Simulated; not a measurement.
# Au2Sr2Sb2, PBE: a self-consistent calculation at fixed positions

Program: an electronic-structure code (development build), plane waves with its own PAW datasets. The cell matches entry 1510286 of the Crystallography Open Database, at 1.010 times its volume per atom.

## Input

Lengths are in Å, energies in eV and positions fractional. Keys for the starting density, mixing and convergence are left out.

```yaml
crystal:
  lattice:
    - [2.343433, 4.058944, 0.0]
    - [-2.343433, 4.058944, 0.0]
    - [0.0, 0.0, 8.723669]
  atoms:
    - { symbol: Au, position: [0.0, 0.0, 0.0] }
    - { symbol: Au, position: [0.0, 0.0, 0.5] }
    - { symbol: Sr, position: [0.3333, 0.3334, 0.25] }
    - { symbol: Sr, position: [0.6666, 0.6667, 0.75] }
    - { symbol: Sb, position: [0.3333, 0.3334, 0.75] }
    - { symbol: Sb, position: [0.6666, 0.6667, 0.25] }
kpoints:
  mp_grid: { grid: [5, 5, 2], shift: [0.0, 0.0, 0.0] }
magnetization:
  spin_polarized: false
scf:
  occupations: { method: fermi_dirac }
  lower_state_search: "off"
hamiltonian:
  pseudopotentials: { kind: paw }
  xc: pbe
basis:
  ecutwfc: 420
```

## Result

- Free energy: -46354.0212 eV per cell, -7725.6702 eV per atom (its zero depends on the PAW datasets)
- Energy extrapolated to zero smearing: -46353.9613 eV per cell
- Valence electrons: 88
- k-points at the start of the run: 18
- Spin: not polarised

Electrons near each atom are the smooth valence density's integral over a sphere (radii in Å: Au 1.40, Sr 1.40, Sb 1.40). The spheres may overlap, only waves up to 11 Å⁻¹ are summed, and the values aren't ionic charges.

| Atom | Electrons |
|---|---|
| Au 1 | 17.66 |
| Au 2 | 17.66 |
| Sr 3 | 8.34 |
| Sr 4 | 8.34 |
| Sb 5 | 13.27 |
| Sb 6 | 13.27 |

Long-wave Fourier components of the smooth valence density, as its integral over the cell times exp(-iG·r), in electrons:

| h k l | d, Å | Re | Im |
|---|---|---|---|
| 0 0 2 | 4.362 | -6.16 | 0.00 |
| 0 1 0 | 4.059 | 11.8 | 0.01 |
| 1 0 0 | 4.059 | 11.8 | -0.01 |
| 1 1 0 | 4.059 | 11.8 | 0.00 |
| 0 1 1 | 3.680 | 8.04 | 0.00 |
| 0 1 -1 | 3.680 | -8.04 | 0.00 |
| 1 0 1 | 3.680 | 8.04 | 0.00 |
| 1 0 -1 | 3.680 | -8.04 | 0.00 |
| 1 1 1 | 3.680 | -8.04 | 0.00 |
| 1 1 -1 | 3.680 | 8.04 | 0.00 |
| 0 1 2 | 2.971 | 36.6 | 0.00 |
| 0 1 -2 | 2.971 | 36.6 | 0.00 |
| 1 0 2 | 2.971 | 36.6 | 0.00 |
| 1 0 -2 | 2.971 | 36.6 | 0.00 |

This state isn't known to be the ground state.
